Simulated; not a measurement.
# Ge8Mo4, r2SCAN: a self-consistent calculation at fixed positions

Program: an electronic-structure code (development build), plane waves with its own PAW datasets. The cell is strained, with displaced atoms. It was generated, and needn't be a real material.

## Input

Lengths are in Å, energies in eV and positions fractional. Keys for the starting density, mixing and convergence are left out.

```yaml
crystal:
  lattice:
    - [6.385709, -0.109586, 0.102874]
    - [-0.059622, 3.347398, 0.031168]
    - [0.139188, 0.077508, 8.756674]
  atoms:
    - { symbol: Ge, position: [0.880635, 0.194725, 0.032102] }
    - { symbol: Ge, position: [0.66076, 0.755404, 0.549428] }
    - { symbol: Ge, position: [0.361789, 0.301386, 0.476658] }
    - { symbol: Ge, position: [0.127922, 0.680798, 0.962952] }
    - { symbol: Mo, position: [0.259521, 0.250086, 0.169917] }
    - { symbol: Mo, position: [0.24022, 0.721145, 0.668065] }
    - { symbol: Mo, position: [0.759951, 0.265463, 0.330847] }
    - { symbol: Mo, position: [0.733226, 0.752581, 0.826567] }
    - { symbol: Ge, position: [0.960678, 0.248079, 0.638154] }
    - { symbol: Ge, position: [0.550832, 0.758493, 0.127814] }
    - { symbol: Ge, position: [0.433963, 0.252822, 0.879493] }
    - { symbol: Ge, position: [0.048855, 0.742246, 0.372375] }
kpoints:
  mp_grid: { grid: [3, 5, 2], shift: [0.5, 0.0, 0.0] }
magnetization:
  spin_polarized: false
scf:
  occupations: { method: fermi_dirac }
  lower_state_search: "off"
hamiltonian:
  pseudopotentials: { kind: paw }
  xc: r2scan
basis:
  ecutwfc: 500
```

## Result

- Free energy: -54293.0855 eV per cell, -4524.4238 eV per atom (its zero depends on the PAW datasets)
- Energy extrapolated to zero smearing: -54293.0604 eV per cell
- Valence electrons: 168
- k-points at the start of the run: 16
- Spin: not polarised

Electrons near each atom are the smooth valence density's integral over a sphere (radii in Å: Ge 1.40, Mo 1.40). The spheres may overlap, only waves up to 11 Å⁻¹ are summed, and the values aren't ionic charges.

| Atom | Electrons |
|---|---|
| Ge 1 | 13.46 |
| Ge 2 | 13.39 |
| Ge 3 | 13.38 |
| Ge 4 | 13.51 |
| Mo 5 | 12.81 |
| Mo 6 | 12.98 |
| Mo 7 | 12.76 |
| Mo 8 | 12.85 |
| Ge 9 | 13.36 |
| Ge 10 | 13.22 |
| Ge 11 | 13.27 |
| Ge 12 | 13.24 |

Long-wave Fourier components of the smooth valence density, as its integral over the cell times exp(-iG·r), in electrons:

| h k l | d, Å | Re | Im |
|---|---|---|---|
| 0 0 1 | 8.752 | 0.75 | 2.76 |
| 1 0 0 | 6.380 | 3.35 | -1.33 |
| 1 0 1 | 5.237 | -2.31 | -1.28 |
| 1 0 -1 | 5.078 | -2.72 | -1.62 |
| 0 0 2 | 4.376 | 16.8 | -2.92 |
| 1 0 2 | 3.665 | -3.22 | -0.17 |
| 1 0 -2 | 3.555 | 4.00 | -3.29 |
| 0 1 0 | 3.345 | -6.05 | 0.08 |
| 2 0 0 | 3.190 | -6.46 | 0.51 |
| 0 1 1 | 3.145 | -4.26 | -3.14 |
| 0 1 -1 | 3.105 | 11.4 | 0.09 |
| 2 0 1 | 3.029 | 1.09 | -0.87 |
| 1 -1 0 | 3.007 | 4.98 | 9.69 |
| 2 0 -1 | 2.966 | 9.68 | 2.25 |

This state isn't known to be the ground state.
